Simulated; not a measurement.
# IrLa2In8, r2SCAN: a self-consistent calculation at fixed positions

Program: an electronic-structure code (development build), plane waves with its own PAW datasets. The cell is a slab in vacuum. It was generated, and needn't be a real material.

## Input

Lengths are in Å, energies in eV and positions fractional. Keys for the starting density, mixing and convergence are left out.

```yaml
crystal:
  lattice:
    - [4.331232, 0.0, 0.0]
    - [0.036557, 12.742457, 0.0]
    - [0.0, 0.0, 19.30714503]
  atoms:
    - { symbol: Ir, position: [0.008874, 0.492197, 0.44183858] }
    - { symbol: La, position: [0.005051, 0.801147, 0.44158113] }
    - { symbol: La, position: [0.005257, 0.192046, 0.4409433] }
    - { symbol: In, position: [0.018351, 0.982901, 0.55804738] }
    - { symbol: In, position: [0.504052, 0.997787, 0.44025152] }
    - { symbol: In, position: [0.502486, 0.612747, 0.44430521] }
    - { symbol: In, position: [0.027291, 0.604357, 0.55974848] }
    - { symbol: In, position: [0.498853, 0.377599, 0.44229271] }
    - { symbol: In, position: [0.015351, 0.362589, 0.55936264] }
    - { symbol: In, position: [0.514314, 0.785261, 0.55809791] }
    - { symbol: In, position: [0.510512, 0.178455, 0.55956751] }
kpoints:
  mp_grid: { grid: [4, 2, 1], shift: [0.5, 0.0, 0.0] }
magnetization:
  spin_polarized: true
scf:
  occupations: { method: fermi_dirac }
hamiltonian:
  pseudopotentials: { kind: paw }
  xc: r2scan
efield:
  axis: 3
  dipole_correction: true
  amplitude: -0.173
basis:
  ecutwfc: 500
```

## Result

- Free energy: -69371.1775 eV per cell, -6306.4707 eV per atom (its zero depends on the PAW datasets)
- Energy extrapolated to zero smearing: -69371.0488 eV per cell
- Valence electrons: 143
- k-points at the start of the run: 4
- Spin: collinear, with every site's spin moment under 0.01 μB

Electrons near each atom are the smooth valence density's integral over a sphere (radii in Å: Ir 1.40, La 1.40, In 1.40). The spheres may overlap, only waves up to 11 Å⁻¹ are summed, and the values aren't ionic charges.

| Atom | Electrons |
|---|---|
| Ir 1 | 16.08 |
| La 2 | 8.24 |
| La 3 | 8.24 |
| In 4 | 11.39 |
| In 5 | 11.51 |
| In 6 | 11.64 |
| In 7 | 11.44 |
| In 8 | 11.67 |
| In 9 | 11.43 |
| In 10 | 11.43 |
| In 11 | 11.42 |

Long-wave Fourier components of the smooth valence density, as its integral over the cell times exp(-iG·r), in electrons:

| h k l | d, Å | Re | Im |
|---|---|---|---|
| 0 0 1 | 19.307 | -131 | -4.02 |
| 0 1 0 | 12.742 | -13.1 | -0.65 |
| 0 1 1 | 10.635 | 11.6 | 6.60 |
| 0 1 -1 | 10.635 | 12.7 | -5.57 |
| 0 0 2 | 9.654 | 98.9 | 6.95 |
| 0 1 2 | 7.695 | -8.56 | -11.3 |
| 0 1 -2 | 7.695 | -10.5 | 11.0 |
| 0 0 3 | 6.436 | -55.6 | -8.17 |
| 0 2 0 | 6.371 | 10.6 | 0.02 |
| 0 2 1 | 6.050 | -8.57 | -7.55 |
| 0 2 -1 | 6.050 | -10.9 | 7.51 |
| 0 1 3 | 5.745 | 4.63 | 14.1 |
| 0 1 -3 | 5.745 | 7.03 | -14.6 |
| 0 2 2 | 5.317 | 5.41 | 13.7 |

This state isn't known to be the ground state.
